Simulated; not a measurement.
# Ge2Au2Yb2, PBE +U: a self-consistent calculation at fixed positions

Program: an electronic-structure code (development build), plane waves with its own PAW datasets. The cell is a known structure type with other elements put in, at an estimated volume. It was generated, and needn't be a real material.

## Input

Lengths are in Å, energies in eV and positions fractional. Keys for the starting density, mixing and convergence are left out.

```yaml
crystal:
  lattice:
    - [4.27608001, 0.0, 0.0]
    - [-2.13804, 3.70319569, 0.0]
    - [0.0, 0.0, 7.06411054]
  atoms:
    - { symbol: Ge, position: [0.3333, 0.6667, 0.48] }
    - { symbol: Ge, position: [0.6666, 0.3333, 0.98] }
    - { symbol: Au, position: [0.3333, 0.6667, 0.046] }
    - { symbol: Au, position: [0.6666, 0.3333, 0.546] }
    - { symbol: Yb, position: [0.0, 0.0, 0.0], spin: 1.0 }
    - { symbol: Yb, position: [0.0, 0.0, 0.5], spin: 1.0 }
kpoints:
  mp_grid: { grid: [5, 5, 3], shift: [0.0, 0.0, 0.0] }
magnetization:
  spin_polarized: true
scf:
  occupations: { method: fermi_dirac, width: 0.0582 }
hamiltonian:
  pseudopotentials: { kind: paw }
  xc: pbe
  hubbard:
    projectors: all-electron-ortho-atomic
    sites: [{ species: Yb, l: f, u: 3.71, j: 0.41 }]
basis:
  ecutwfc: 420
```

## Result

- Free energy: -62471.0417 eV per cell, -10411.8403 eV per atom (its zero depends on the PAW datasets)
- Energy extrapolated to zero smearing: -62471.0183 eV per cell
- Valence electrons: 114
- k-points at the start of the run: 24
- Spin: collinear, with every site's spin moment under 0.01 μB

Electrons near each atom are the smooth valence density's integral over a sphere (radii in Å: Ge 1.40, Au 1.40, Yb 1.40). The spheres may overlap, only waves up to 11 Å⁻¹ are summed, and the values aren't ionic charges.

| Atom | Electrons |
|---|---|
| Ge 1 | 13.59 |
| Ge 2 | 13.59 |
| Au 3 | 18.46 |
| Au 4 | 18.46 |
| Yb 5 | 23.00 |
| Yb 6 | 23.00 |

Long-wave Fourier components of the smooth valence density, as the integral over the cell of the density times exp(-iG·r), in electrons:

| h k l | d, Å | Re | Im |
|---|---|---|---|
| 0 1 0 | 3.703 | 12.2 | 0.00 |
| 1 -1 0 | 3.703 | 12.2 | -0.01 |
| 1 0 0 | 3.703 | 12.2 | -0.01 |
| 0 0 2 | 3.532 | 79.1 | -9.26 |
| 0 1 1 | 3.280 | 8.39 | 3.44 |
| 0 1 -1 | 3.280 | -8.39 | 3.44 |
| 1 -1 1 | 3.280 | 8.39 | 3.44 |
| 1 -1 -1 | 3.280 | -8.39 | 3.43 |
| 1 0 1 | 3.280 | -8.39 | -3.44 |
| 1 0 -1 | 3.280 | 8.39 | -3.43 |
| 0 1 2 | 2.556 | 13.1 | 3.21 |
| 0 1 -2 | 2.556 | 13.1 | -3.21 |
| 1 0 2 | 2.556 | 13.1 | 3.20 |
| 1 0 -2 | 2.556 | 13.1 | -3.21 |

This state isn't known to be the ground state.
